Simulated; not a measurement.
# LaSb, a composed functional: a self-consistent calculation at fixed positions

Program: an electronic-structure code (development build), plane waves with its own PAW datasets. The cell matches entry 1537613 of the Crystallography Open Database, at 0.996 times its volume per atom.

## Input

Lengths are in Å, energies in eV and positions fractional. Keys for the starting density, mixing and convergence are left out.

```yaml
crystal:
  lattice:
    - [0.0, 3.24088134, 3.24088134]
    - [3.24088134, 0.0, 3.24088134]
    - [3.24088134, 3.24088134, 0.0]
  atoms:
    - { symbol: La, position: [0.0, 0.0, 0.0] }
    - { symbol: Sb, position: [0.5, 0.5, 0.5] }
kpoints:
  mp_grid: { grid: [3, 3, 3], shift: [0, 0, 0] }
magnetization:
  spin_polarized: false
scf:
  occupations: { method: fermi_dirac }
hamiltonian:
  pseudopotentials: { kind: paw }
  xc:
    exchange: hjs_pbesol
    correlation: pbesol
    exx: { coeff: 0.22, omega: 0.171 }
basis:
  ecutwfc: 420
```

## Result

The hybrid ran on the mesh above. Its free energy and density were then corrected to a 5×5×5 mesh, by adding the change that a PBEsol run showed between the two meshes.

- Free energy: -12618.9233 eV per cell, -6309.4617 eV per atom (its zero depends on the PAW datasets)
- Valence electrons: 26
- k-points at the start of the run: 4
- Spin: not polarised

Electrons near each atom are the smooth valence density's integral over a sphere (radii in Å: La 1.40, Sb 1.40). The spheres may overlap, only waves up to 11 Å⁻¹ are summed, and the values aren't ionic charges.

| Atom | Electrons |
|---|---|
| La 1 | 8.12 |
| Sb 2 | 13.28 |

Long-wave Fourier components of the smooth valence density, as its integral over the cell times exp(-iG·r), in electrons:

| h k l | d, Å | Re | Im |
|---|---|---|---|
| 1 1 1 | 3.742 | -5.12 | 0.00 |
| 0 0 1 | 3.742 | -5.12 | 0.00 |
| 0 1 0 | 3.742 | -5.12 | 0.00 |
| 1 0 0 | 3.742 | -5.12 | 0.00 |
| 0 1 1 | 3.241 | 13.9 | 0.00 |
| 1 0 1 | 3.241 | 13.9 | 0.00 |
| 1 1 0 | 3.241 | 13.9 | 0.00 |
| 1 1 2 | 2.292 | 9.01 | 0.00 |
| 1 2 1 | 2.292 | 9.01 | 0.00 |
| 1 -1 0 | 2.292 | 9.01 | 0.00 |
| 2 1 1 | 2.292 | 9.01 | 0.00 |
| 0 1 -1 | 2.292 | 9.01 | 0.00 |
| 1 0 -1 | 2.292 | 9.01 | 0.00 |
| 0 2 1 | 1.954 | -4.28 | 0.00 |

This state isn't known to be the ground state.
